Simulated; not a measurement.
# Eu2Se8K2P2, a composed functional: a self-consistent calculation at fixed positions

Program: an electronic-structure code (development build), plane waves with its own PAW datasets. The cell is strained, with displaced atoms. It was generated, and needn't be a real material.

## Input

Lengths are in Å, energies in eV and positions fractional. Keys for the starting density, mixing and convergence are left out.

```yaml
crystal:
  lattice:
    - [6.64894, 0.004945, -0.001333]
    - [0.005021, 6.756378, -0.000584]
    - [-2.668372, -0.002707, 8.364095]
  atoms:
    - { symbol: Eu, position: [0.731285, 0.281709, 0.562257] }
    - { symbol: Eu, position: [0.254082, 0.729998, 0.485734] }
    - { symbol: Se, position: [0.100916, 0.266802, 0.831725] }
    - { symbol: Se, position: [0.933457, 0.754711, 0.160354] }
    - { symbol: Se, position: [0.125321, 0.273109, 0.418941] }
    - { symbol: Se, position: [0.857744, 0.75979, 0.579382] }
    - { symbol: Se, position: [0.470545, 0.998175, 0.225442] }
    - { symbol: Se, position: [0.451645, 0.518306, 0.72831] }
    - { symbol: Se, position: [0.494115, 0.000172, 0.753746] }
    - { symbol: Se, position: [0.497617, 0.52222, 0.281816] }
    - { symbol: K, position: [0.78411, 0.240492, 0.055581] }
    - { symbol: K, position: [0.206195, 0.73291, 0.933063] }
    - { symbol: P, position: [0.292733, 0.243164, 0.705884] }
    - { symbol: P, position: [0.752045, 0.74443, 0.321684] }
kpoints:
  mp_grid: { grid: [3, 3, 2], shift: [0.5, 0.0, 0.0] }
magnetization:
  spin_polarized: false
scf:
  occupations: { method: fermi_dirac }
  lower_state_search: "off"
hamiltonian:
  pseudopotentials: { kind: paw }
  xc: { exchange: { rpw86: 0.33, slater: 0.67 }, correlation: lyp }
basis:
  ecutwfc: 420
```

## Result

- Free energy: -64833.2067 eV per cell, -4630.9433 eV per atom (its zero depends on the PAW datasets)
- Energy extrapolated to zero smearing: -64832.2680 eV per cell
- Valence electrons: 190
- k-points at the start of the run: 10
- Spin: not polarised

Electrons near each atom are the smooth valence density's integral over a sphere (radii in Å: Eu 1.40, Se 1.40, K 1.40, P 1.39). The spheres may overlap, only waves up to 11 Å⁻¹ are summed, and the values aren't ionic charges.

| Atom | Electrons |
|---|---|
| Eu 1 | 14.71 |
| Eu 2 | 14.84 |
| Se 3 | 15.48 |
| Se 4 | 15.17 |
| Se 5 | 14.96 |
| Se 6 | 15.17 |
| Se 7 | 14.91 |
| Se 8 | 15.39 |
| Se 9 | 15.27 |
| Se 10 | 15.14 |
| K 11 | 7.83 |
| K 12 | 7.87 |
| P 13 | 5.76 |
| P 14 | 5.09 |

Long-wave Fourier components of the smooth valence density, as its integral over the cell times exp(-iG·r), in electrons:

| h k l | d, Å | Re | Im |
|---|---|---|---|
| 0 0 1 | 8.364 | -31.1 | 5.71 |
| 0 1 0 | 6.756 | -7.18 | 4.23 |
| 1 0 0 | 6.334 | -12.4 | -9.39 |
| 1 0 -1 | 6.004 | -6.09 | 1.78 |
| 0 1 -1 | 5.256 | -6.76 | -0.51 |
| 0 1 1 | 5.255 | 29.9 | -3.39 |
| 1 1 0 | 4.624 | -2.53 | 3.63 |
| 1 -1 0 | 4.618 | -1.57 | 4.72 |
| 1 1 -1 | 4.491 | -9.30 | 0.80 |
| 1 -1 -1 | 4.485 | 5.77 | 0.60 |
| 1 0 1 | 4.441 | 11.1 | -3.28 |
| 0 0 2 | 4.182 | -22.5 | -7.31 |
| 1 0 -2 | 4.112 | 7.35 | 4.28 |
| 1 1 1 | 3.713 | -2.71 | 1.39 |

This state isn't known to be the ground state.
